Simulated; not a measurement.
# ScTl3, r2SCAN: a self-consistent calculation at fixed positions

Program: an electronic-structure code (development build), plane waves with its own PAW datasets. The cell is a known structure type with other elements put in, then strained and with its atoms displaced. It was generated, and needn't be a real material.

## Input

Lengths are in Å, energies in eV and positions fractional. Keys for the starting density, mixing and convergence are left out.

```yaml
crystal:
  lattice:
    - [4.719984, -0.015139, -0.001154]
    - [-0.015139, 4.558954, 0.018869]
    - [-0.001154, 0.018869, 4.641749]
  atoms:
    - { symbol: Sc, position: [0.99428, 0.00404, 0.979817] }
    - { symbol: Tl, position: [0.976072, 0.482449, 0.515025] }
    - { symbol: Tl, position: [0.480818, 0.993803, 0.481978] }
    - { symbol: Tl, position: [0.493813, 0.497579, 0.993467] }
kpoints:
  mp_grid: { grid: [4, 4, 4], shift: [0.0, 0.0, 0.0] }
magnetization:
  spin_polarized: false
scf:
  occupations: { method: fermi_dirac }
  lower_state_search: "off"
hamiltonian:
  pseudopotentials: { kind: paw }
  xc: r2scan
basis:
  ecutwfc: 500
```

## Result

- Free energy: -36516.9506 eV per cell, -9129.2377 eV per atom (its zero depends on the PAW datasets)
- Energy extrapolated to zero smearing: -36516.9197 eV per cell
- Valence electrons: 50
- k-points at the start of the run: 36
- Spin: not polarised

Electrons near each atom are the smooth valence density's integral over a sphere (radii in Å: Sc 1.40, Tl 1.40). The spheres may overlap, only waves up to 11 Å⁻¹ are summed, and the values aren't ionic charges.

| Atom | Electrons |
|---|---|
| Sc 1 | 9.32 |
| Tl 2 | 11.37 |
| Tl 3 | 11.35 |
| Tl 4 | 11.36 |

Long-wave Fourier components of the smooth valence density, as its integral over the cell times exp(-iG·r), in electrons:

| h k l | d, Å | Re | Im |
|---|---|---|---|
| 1 0 0 | 4.720 | -1.46 | 0.20 |
| 0 0 1 | 4.642 | -1.38 | 1.28 |
| 0 1 0 | 4.559 | -1.35 | -1.05 |
| 1 0 -1 | 3.310 | -0.78 | -2.41 |
| 1 0 1 | 3.309 | -1.23 | 1.82 |
| 1 -1 0 | 3.290 | -0.94 | -0.33 |
| 1 1 0 | 3.268 | -0.61 | -2.68 |
| 0 1 1 | 3.266 | -0.88 | -0.77 |
| 0 1 -1 | 3.239 | -1.16 | 1.25 |
| 1 -1 -1 | 2.692 | 23.8 | 0.14 |
| 1 1 1 | 2.679 | 23.4 | 3.98 |
| 1 -1 1 | 2.676 | 23.5 | 2.29 |
| 1 1 -1 | 2.665 | 23.2 | 1.78 |
| 2 0 0 | 2.360 | 19.7 | 3.46 |

This state isn't known to be the ground state.
